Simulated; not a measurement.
# Rh3La, r2SCAN: a self-consistent calculation at fixed positions

Program: an electronic-structure code (development build), plane waves with its own PAW datasets. The cell is a known structure type with other elements put in, at an estimated volume. It was generated, and needn't be a real material.

## Input

Lengths are in Å, energies in eV and positions fractional. Keys for the starting density, mixing and convergence are left out.

```yaml
crystal:
  lattice:
    - [4.188972, 0.0, 0.0]
    - [0.0, 4.188972, 0.0]
    - [0.0, 0.0, 4.188972]
  atoms:
    - { symbol: Rh, position: [0.0, 0.5, 0.5] }
    - { symbol: Rh, position: [0.5, 0.0, 0.5] }
    - { symbol: Rh, position: [0.5, 0.5, 0.0] }
    - { symbol: La, position: [0.0, 0.0, 0.0] }
kpoints:
  mp_grid: { grid: [4, 4, 4], shift: [0.5, 0.5, 0.5] }
magnetization:
  spin_polarized: false
scf:
  occupations: { method: fermi_dirac }
  lower_state_search: "off"
hamiltonian:
  pseudopotentials: { kind: paw }
  xc: r2scan
basis:
  ecutwfc: 500
```

## Result

- Free energy: -25511.7510 eV per cell, -6377.9377 eV per atom (its zero depends on the PAW datasets)
- Energy extrapolated to zero smearing: -25511.6768 eV per cell
- Valence electrons: 62
- k-points at the start of the run: 4
- Spin: not polarised

Electrons near each atom are the smooth valence density's integral over a sphere (radii in Å: Rh 1.40, La 1.40). The spheres may overlap, only waves up to 11 Å⁻¹ are summed, and the values aren't ionic charges.

| Atom | Electrons |
|---|---|
| Rh 1 | 16.18 |
| Rh 2 | 16.18 |
| Rh 3 | 16.18 |
| La 4 | 8.46 |

Long-wave Fourier components of the smooth valence density, as the integral over the cell of the density times exp(-iG·r), in electrons:

| h k l | d, Å | Re | Im |
|---|---|---|---|
| 0 0 1 | 4.189 | -6.98 | 0.00 |
| 0 1 0 | 4.189 | -6.98 | 0.00 |
| 1 0 0 | 4.189 | -6.98 | 0.00 |
| 0 1 1 | 2.962 | -6.69 | 0.00 |
| 0 1 -1 | 2.962 | -6.69 | 0.00 |
| 1 0 1 | 2.962 | -6.69 | 0.00 |
| 1 0 -1 | 2.962 | -6.69 | 0.00 |
| 1 1 0 | 2.962 | -6.69 | 0.00 |
| 1 -1 0 | 2.962 | -6.69 | 0.00 |
| 1 1 1 | 2.418 | 28.5 | 0.00 |
| 1 1 -1 | 2.418 | 28.5 | 0.00 |
| 1 -1 1 | 2.418 | 28.5 | 0.00 |
| 1 -1 -1 | 2.418 | 28.5 | 0.00 |
| 0 0 2 | 2.095 | 23.1 | 0.00 |

This state isn't known to be the ground state.
